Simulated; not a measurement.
# Cs2Sb2O4, r2SCAN: a self-consistent calculation at fixed positions

Program: an electronic-structure code (development build), plane waves with its own PAW datasets. The cell is a known structure type with other elements put in, at an estimated volume, with no exact symmetry. It was generated, and needn't be a real material.

## Input

Lengths are in Å, energies in eV and positions fractional. Keys for the starting density, mixing and convergence are left out.

```yaml
crystal:
  lattice:
    - [3.97133037, 4.8327399, 0.02587154]
    - [3.97849793, -4.83868303, 0.03493385]
    - [2.85574928, 0.00222842, -4.67091945]
  atoms:
    - { symbol: Cs, position: [0.659599, 0.376547, 0.7464] }
    - { symbol: Cs, position: [0.359031, 0.661748, 0.229816] }
    - { symbol: Sb, position: [0.075396, 0.918748, 0.742245] }
    - { symbol: Sb, position: [0.934918, 0.091988, 0.247879] }
    - { symbol: O, position: [0.78479, 0.868523, 0.723804] }
    - { symbol: O, position: [0.129592, 0.219629, 0.813392] }
    - { symbol: O, position: [0.211681, 0.139479, 0.268883] }
    - { symbol: O, position: [0.861769, 0.775383, 0.242385] }
kpoints:
  mp_grid: { grid: [3, 3, 4], shift: [0.0, 0.0, 0.0] }
magnetization:
  spin_polarized: false
scf:
  occupations: { method: tetrahedron }
  lower_state_search: "off"
hamiltonian:
  pseudopotentials: { kind: paw }
  xc: r2scan
basis:
  ecutwfc: 500
```

## Result

- Free energy: -26645.8188 eV per cell, -3330.7274 eV per atom (its zero depends on the PAW datasets)
- Valence electrons: 72
- k-points at the start of the run: 19
- Spin: not polarised

Electrons near each atom are the smooth valence density's integral over a sphere (radii in Å: Cs 1.40, Sb 1.40, O 0.95). The spheres may overlap, only waves up to 11 Å⁻¹ are summed, and the values aren't ionic charges.

| Atom | Electrons |
|---|---|
| Cs 1 | 6.72 |
| Cs 2 | 6.71 |
| Sb 3 | 13.51 |
| Sb 4 | 13.97 |
| O 5 | 5.81 |
| O 6 | 5.73 |
| O 7 | 5.88 |
| O 8 | 5.71 |

Long-wave Fourier components of the smooth valence density, as the integral over the cell of the density times exp(-iG·r), in electrons:

| h k l | d, Å | Re | Im |
|---|---|---|---|
| 0 1 0 | 5.576 | 22.7 | 0.06 |
| 1 0 0 | 5.565 | 25.0 | 0.03 |
| 1 -1 0 | 4.836 | 28.8 | 0.28 |
| 1 0 1 | 4.693 | -1.05 | -1.99 |
| 0 0 1 | 4.693 | 0.99 | -0.48 |
| 0 1 1 | 4.691 | -2.48 | -2.08 |
| 1 1 1 | 3.860 | -2.60 | -0.93 |
| 1 1 0 | 3.407 | 14.8 | -2.74 |
| 1 -1 1 | 3.371 | 13.9 | 1.61 |
| 1 -1 -1 | 3.365 | -13.3 | 1.84 |
| 0 1 -1 | 3.019 | 1.94 | -1.50 |
| 0 2 1 | 3.018 | -29.5 | 1.68 |
| 2 0 1 | 3.015 | 25.0 | -1.85 |
| 1 0 -1 | 3.015 | -0.10 | -1.25 |

This state isn't known to be the ground state.
